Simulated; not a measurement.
# BH2, r2SCAN: a self-consistent calculation at fixed positions

Program: an electronic-structure code (development build), plane waves with its own PAW datasets. The system is an isolated atom, molecule or cluster in a periodic box.

## Input

Lengths are in Å, energies in eV and positions fractional. Keys for the starting density, mixing and convergence are left out.

```yaml
crystal:
  lattice:
    - [9.986885, 0.0, 0.0]
    - [0.0, 10.367152, 0.0]
    - [0.0, 0.0, 11.110452]
  atoms:
    - { symbol: B, position: [0.536598135, 0.495248035, 0.516223736], spin: 1.0 }
    - { symbol: H, position: [0.505692739, 0.445763869, 0.427086845] }
    - { symbol: H, position: [0.463401865, 0.554236131, 0.572913155] }
kpoints:
  mp_grid: { grid: [1, 1, 1], shift: [0.0, 0.0, 0.0] }
magnetization:
  spin_polarized: true
scf:
  occupations: { method: gaussian, width: 0.0522 }
hamiltonian:
  pseudopotentials: { kind: paw }
  xc: r2scan
basis:
  ecutwfc: 500
```

## Result

- Free energy: -185.1569 eV per cell, -61.7190 eV per atom (its zero depends on the PAW datasets)
- Energy extrapolated to zero smearing: -185.1569 eV per cell
- Valence electrons: 5
- k-points at the start of the run: 1
- Spin: collinear
- Total spin moment of the cell: about 1.0 μB

Electrons near each atom are the smooth valence density's integral over a sphere (radii in Å: B 1.15, H 0.66). The spheres may overlap, only waves up to 11 Å⁻¹ are summed, and the values aren't ionic charges. The spin moments are the program's own, from other spheres that don't overlap.

| Atom | Electrons | Spin moment, μB |
|---|---|---|
| B 1 | 2.82 | 0.10 |
| H 2 | 0.82 | 0.01 |
| H 3 | 0.84 | 0.01 |

Long-wave Fourier components of the smooth valence density, as its integral over the cell times exp(-iG·r), in electrons:

| h k l | d, Å | Re | Im |
|---|---|---|---|
| 0 0 1 | 11.111 | -4.53 | 0.30 |
| 0 1 0 | 10.367 | -4.63 | -0.09 |
| 1 0 0 | 9.987 | -4.55 | 0.48 |
| 0 1 1 | 7.580 | 3.89 | -0.19 |
| 0 1 -1 | 7.580 | 4.52 | 0.37 |
| 1 0 1 | 7.427 | 4.14 | -0.70 |
| 1 0 -1 | 7.427 | 4.11 | -0.20 |
| 1 1 0 | 7.192 | 4.35 | -0.37 |
| 1 -1 0 | 7.192 | 4.09 | -0.53 |
| 1 1 1 | 6.038 | -3.66 | 0.59 |
| 1 1 -1 | 6.038 | -4.23 | 0.09 |
| 1 -1 1 | 6.038 | -4.03 | 0.71 |
| 1 -1 -1 | 6.038 | -3.39 | 0.28 |
| 0 0 2 | 5.555 | 3.34 | -0.48 |

This state isn't known to be the ground state.
